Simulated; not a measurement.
# Ca4Si6Ag2, a composed functional: a self-consistent calculation at fixed positions

Program: an electronic-structure code (development build), plane waves with its own PAW datasets. The cell is strained, with displaced atoms. It was generated, and needn't be a real material.

## Input

Lengths are in Å, energies in eV and positions fractional. Keys for the starting density, mixing and convergence are left out.

```yaml
crystal:
  lattice:
    - [-4.071502, 7.193632, 0.080107]
    - [4.03413, 0.026534, 4.298852]
    - [4.101484, 7.210955, -0.02061]
  atoms:
    - { symbol: Ca, position: [0.270412, 0.5123, 0.739587] }
    - { symbol: Ca, position: [0.746239, 0.49658, 0.238502] }
    - { symbol: Ca, position: [0.229024, 0.476904, 0.268848] }
    - { symbol: Ca, position: [0.729999, 0.466217, 0.775262] }
    - { symbol: Si, position: [0.830572, 0.011265, 0.308437] }
    - { symbol: Si, position: [0.15699, 0.007081, 0.663541] }
    - { symbol: Si, position: [0.66453, 0.006744, 0.171683] }
    - { symbol: Si, position: [0.341379, 0.012601, 0.808498] }
    - { symbol: Si, position: [0.166414, 0.995656, 0.156269] }
    - { symbol: Si, position: [0.842385, 0.012243, 0.821746] }
    - { symbol: Ag, position: [0.651729, 0.978647, 0.681604] }
    - { symbol: Ag, position: [0.344718, 0.023733, 0.332074] }
kpoints:
  mp_grid: { grid: [3, 4, 3], shift: [0.5, 0.0, 0.5] }
magnetization:
  spin_polarized: false
scf:
  occupations: { method: gaussian, width: 0.0515 }
  lower_state_search: "off"
hamiltonian:
  pseudopotentials: { kind: paw }
  xc: { exchange: r2scan, correlation: pbesol }
basis:
  ecutwfc: 500
```

## Result

- Free energy: -26378.8072 eV per cell, -2198.2339 eV per atom (its zero depends on the PAW datasets)
- Energy extrapolated to zero smearing: -26378.8054 eV per cell
- Valence electrons: 102
- k-points at the start of the run: 19
- Spin: not polarised

Electrons near each atom are the smooth valence density's integral over a sphere (radii in Å: Ca 1.40, Si 1.40, Ag 1.40). The spheres may overlap, only waves up to 11 Å⁻¹ are summed, and the values aren't ionic charges.

| Atom | Electrons |
|---|---|
| Ca 1 | 8.42 |
| Ca 2 | 8.42 |
| Ca 3 | 8.39 |
| Ca 4 | 8.39 |
| Si 5 | 3.55 |
| Si 6 | 3.68 |
| Si 7 | 3.67 |
| Si 8 | 3.55 |
| Si 9 | 3.39 |
| Si 10 | 3.58 |
| Ag 11 | 18.40 |
| Ag 12 | 18.46 |

Long-wave Fourier components of the smooth valence density, as its integral over the cell times exp(-iG·r), in electrons:

| h k l | d, Å | Re | Im |
|---|---|---|---|
| 1 0 1 | 7.202 | -12.6 | 1.44 |
| 1 0 0 | 5.566 | -17.3 | -0.05 |
| 0 0 1 | 5.556 | -12.1 | 0.74 |
| 0 1 1 | 5.464 | -16.9 | 1.01 |
| 1 -1 0 | 5.430 | -12.4 | -0.12 |
| 0 1 0 | 4.348 | 15.5 | -3.06 |
| 1 -1 -1 | 4.086 | 25.9 | -0.93 |
| 2 0 1 | 3.760 | 22.7 | -0.07 |
| 1 0 2 | 3.751 | 25.8 | -2.83 |
| 1 1 1 | 3.736 | -7.75 | 2.85 |
| 1 1 2 | 3.736 | 23.4 | -3.22 |
| 1 -1 1 | 3.709 | -15.3 | -2.18 |
| 2 -1 1 | 3.704 | 27.3 | -0.07 |
| 2 0 2 | 3.601 | 5.09 | 0.49 |

This state isn't known to be the ground state.
